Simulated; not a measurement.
# RbLuO2, PBE: a self-consistent calculation at fixed positions

Program: an electronic-structure code (development build), plane waves with its own PAW datasets. The cell is strained, with displaced atoms. It was generated, and needn't be a real material.

## Input

Lengths are in Å, energies in eV and positions fractional. Keys for the starting density, mixing and convergence are left out.

```yaml
crystal:
  lattice:
    - [3.4109, 0.025462, 0.043074]
    - [-1.6834, 2.967446, -0.035388]
    - [0.066169, -2.016809, 6.417233]
  atoms:
    - { symbol: Rb, position: [0.924233, 0.963378, 0.010228] }
    - { symbol: Lu, position: [0.527621, 0.98656, 0.514273] }
    - { symbol: O, position: [0.276959, 0.5267, 0.657104] }
    - { symbol: O, position: [0.808259, 0.613291, 0.347573] }
kpoints:
  mp_grid: { grid: [6, 6, 3], shift: [0.5, 0.0, 0.0] }
magnetization:
  spin_polarized: false
scf:
  occupations: { method: fermi_dirac, width: 0.083 }
  lower_state_search: "off"
hamiltonian:
  pseudopotentials: { kind: paw }
  xc: pbe
basis:
  ecutwfc: 420
```

## Result

- Free energy: -19139.3607 eV per cell, -4784.8402 eV per atom (its zero depends on the PAW datasets)
- Energy extrapolated to zero smearing: -19139.3607 eV per cell
- Valence electrons: 46
- k-points at the start of the run: 54
- Spin: not polarised

Electrons near each atom are the smooth valence density's integral over a sphere (radii in Å: Rb 1.40, Lu 1.40, O 0.95). The spheres may overlap, only waves up to 11 Å⁻¹ are summed, and the values aren't ionic charges.

| Atom | Electrons |
|---|---|
| Rb 1 | 7.53 |
| Lu 2 | 23.53 |
| O 3 | 5.79 |
| O 4 | 5.72 |

Long-wave Fourier components of the smooth valence density, as its integral over the cell times exp(-iG·r), in electrons:

| h k l | d, Å | Re | Im |
|---|---|---|---|
| 0 0 1 | 6.406 | -21.8 | 1.62 |
| 0 0 2 | 3.203 | 18.5 | -3.66 |
| 1 0 0 | 2.952 | -12.3 | 4.60 |
| 0 1 -1 | 2.949 | -10.2 | -2.95 |
| 1 -1 0 | 2.895 | -10.9 | 5.53 |
| 0 1 0 | 2.838 | 12.7 | 5.92 |
| 1 -1 1 | 2.833 | 11.5 | -6.24 |
| 1 0 -1 | 2.832 | 12.4 | 2.53 |
| 1 0 1 | 2.552 | 24.1 | -4.50 |
| 0 1 -2 | 2.543 | 22.5 | 3.17 |
| 1 -1 -1 | 2.479 | 23.6 | -0.52 |
| 1 -1 2 | 2.366 | -4.25 | 7.46 |
| 0 1 1 | 2.344 | -6.84 | -1.92 |
| 1 0 -2 | 2.335 | -5.91 | -0.07 |

This state isn't known to be the ground state.
